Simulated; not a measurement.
# Sc4Au3PdSi4, a composed functional: a self-consistent calculation at fixed positions

Program: an electronic-structure code (development build), plane waves with its own PAW datasets. The cell is a crystal's, with a point defect. It was generated, and needn't be a real material.

## Input

Lengths are in Å, energies in eV and positions fractional. Keys for the starting density, mixing and convergence are left out.

```yaml
crystal:
  lattice:
    - [6.335258, 3.488051, -0.013829]
    - [-2.167574, 3.584737, -0.009263]
    - [-0.003688, -0.019404, 6.970074]
  atoms:
    - { symbol: Sc, position: [0.035641, 0.967291, 0.483825] }
    - { symbol: Sc, position: [0.500303, 0.412136, 0.531486] }
    - { symbol: Au, position: [0.345166, 0.029199, 0.243069] }
    - { symbol: Au, position: [0.821743, 0.433551, 0.224283] }
    - { symbol: Au, position: [0.351877, 0.015812, 0.798892] }
    - { symbol: Pd, position: [0.840047, 0.458496, 0.754961] }
    - { symbol: Sc, position: [0.992546, 0.004456, 0.996655] }
    - { symbol: Sc, position: [0.50091, 0.509686, 0.932914] }
    - { symbol: Si, position: [0.171492, 0.510452, 0.275583] }
    - { symbol: Si, position: [0.64569, 0.996123, 0.277158] }
    - { symbol: Si, position: [0.146363, 0.530778, 0.703946] }
    - { symbol: Si, position: [0.632451, 0.018241, 0.675221] }
kpoints:
  mp_grid: { grid: [3, 4, 3], shift: [0.5, 0.0, 0.5] }
magnetization:
  spin_polarized: false
scf:
  occupations: { method: fermi_dirac }
  lower_state_search: "off"
hamiltonian:
  pseudopotentials: { kind: paw }
  xc: { exchange: { slater: 0.17, pbe: 0.83 }, correlation: pbe }
basis:
  ecutwfc: 420
```

## Result

- Free energy: -57214.6541 eV per cell, -4767.8878 eV per atom (its zero depends on the PAW datasets)
- Energy extrapolated to zero smearing: -57214.5869 eV per cell
- Valence electrons: 135
- k-points at the start of the run: 19
- Spin: not polarised

Electrons near each atom are the smooth valence density's integral over a sphere (radii in Å: Sc 1.40, Au 1.40, Pd 1.40, Si 1.40). The spheres may overlap, only waves up to 11 Å⁻¹ are summed, and the values aren't ionic charges.

| Atom | Electrons |
|---|---|
| Sc 1 | 9.64 |
| Sc 2 | 10.01 |
| Au 3 | 18.27 |
| Au 4 | 18.11 |
| Au 5 | 18.34 |
| Pd 6 | 17.56 |
| Sc 7 | 9.47 |
| Sc 8 | 9.78 |
| Si 9 | 3.55 |
| Si 10 | 3.95 |
| Si 11 | 3.64 |
| Si 12 | 4.06 |

Long-wave Fourier components of the smooth valence density, as its integral over the cell times exp(-iG·r), in electrons:

| h k l | d, Å | Re | Im |
|---|---|---|---|
| 1 0 0 | 7.226 | -4.62 | -0.68 |
| 0 0 1 | 6.970 | 5.16 | 3.45 |
| 1 0 -1 | 5.026 | -0.56 | 4.82 |
| 1 0 1 | 5.007 | -0.65 | -4.01 |
| 0 1 0 | 4.186 | 2.74 | -15.8 |
| 1 -1 0 | 3.687 | -9.78 | -43.1 |
| 2 0 0 | 3.613 | 3.76 | 39.1 |
| 0 1 -1 | 3.595 | 3.97 | 6.95 |
| 0 1 1 | 3.581 | -0.83 | -5.00 |
| 1 1 0 | 3.560 | 1.66 | -36.3 |
| 0 0 2 | 3.485 | -28.9 | 6.26 |
| 1 -1 1 | 3.262 | -1.84 | 3.14 |
| 1 -1 -1 | 3.257 | -1.82 | -1.34 |
| 2 0 -1 | 3.213 | -0.72 | 3.13 |

This state isn't known to be the ground state.
